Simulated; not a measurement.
# NiI2, PBE: a self-consistent calculation at fixed positions

Program: an electronic-structure code (development build), plane waves with its own PAW datasets. The cell is strained, with displaced atoms. It was generated, and needn't be a real material.

## Input

Lengths are in Å, energies in eV and positions fractional. Keys for the starting density, mixing and convergence are left out.

```yaml
crystal:
  lattice:
    - [1.960853, 3.513893, -0.037311]
    - [-1.934093, 3.498443, 0.061842]
    - [-2.109745, 1.184809, 6.706525]
  atoms:
    - { symbol: Ni, position: [0.987094, 0.998574, 0.004411] }
    - { symbol: I, position: [0.258092, 0.496389, 0.755156] }
    - { symbol: I, position: [0.755609, 0.493092, 0.251587] }
kpoints:
  mp_grid: { grid: [5, 6, 3], shift: [0.5, 0.0, 0.5] }
magnetization:
  spin_polarized: false
scf:
  occupations: { method: gaussian, width: 0.133 }
  lower_state_search: "off"
hamiltonian:
  pseudopotentials: { kind: paw }
  xc: pbe
basis:
  ecutwfc: 420
```

## Result

- Free energy: -20865.3892 eV per cell, -6955.1297 eV per atom (its zero depends on the PAW datasets)
- Energy extrapolated to zero smearing: -20865.3620 eV per cell
- Valence electrons: 52
- k-points at the start of the run: 46
- Spin: not polarised

Electrons near each atom are the smooth valence density's integral over a sphere (radii in Å: Ni 1.38, I 1.40). The spheres may overlap, only waves up to 11 Å⁻¹ are summed, and the values aren't ionic charges.

| Atom | Electrons |
|---|---|
| Ni 1 | 17.16 |
| I 2 | 15.01 |
| I 3 | 15.01 |

Long-wave Fourier components of the smooth valence density, as its integral over the cell times exp(-iG·r), in electrons:

| h k l | d, Å | Re | Im |
|---|---|---|---|
| 0 0 1 | 6.646 | 17.2 | -0.47 |
| 1 1 0 | 3.449 | 14.7 | 1.29 |
| 0 1 1 | 3.369 | 13.8 | -0.27 |
| 1 0 0 | 3.342 | 14.0 | 1.16 |
| 0 0 2 | 3.323 | -7.69 | 0.14 |
| 1 1 1 | 3.315 | -7.70 | 1.57 |
| 1 0 -1 | 3.271 | -7.63 | 2.02 |
| 0 1 0 | 3.165 | -7.17 | -0.57 |
| 0 1 2 | 2.868 | 32.6 | -0.80 |
| 1 1 -1 | 2.858 | 32.4 | 1.78 |
| 1 0 1 | 2.765 | 31.7 | -0.49 |
| 1 0 -2 | 2.647 | 12.3 | 1.74 |
| 1 1 2 | 2.643 | 11.9 | 0.49 |
| 0 1 -1 | 2.525 | 12.3 | 0.45 |

This state isn't known to be the ground state.
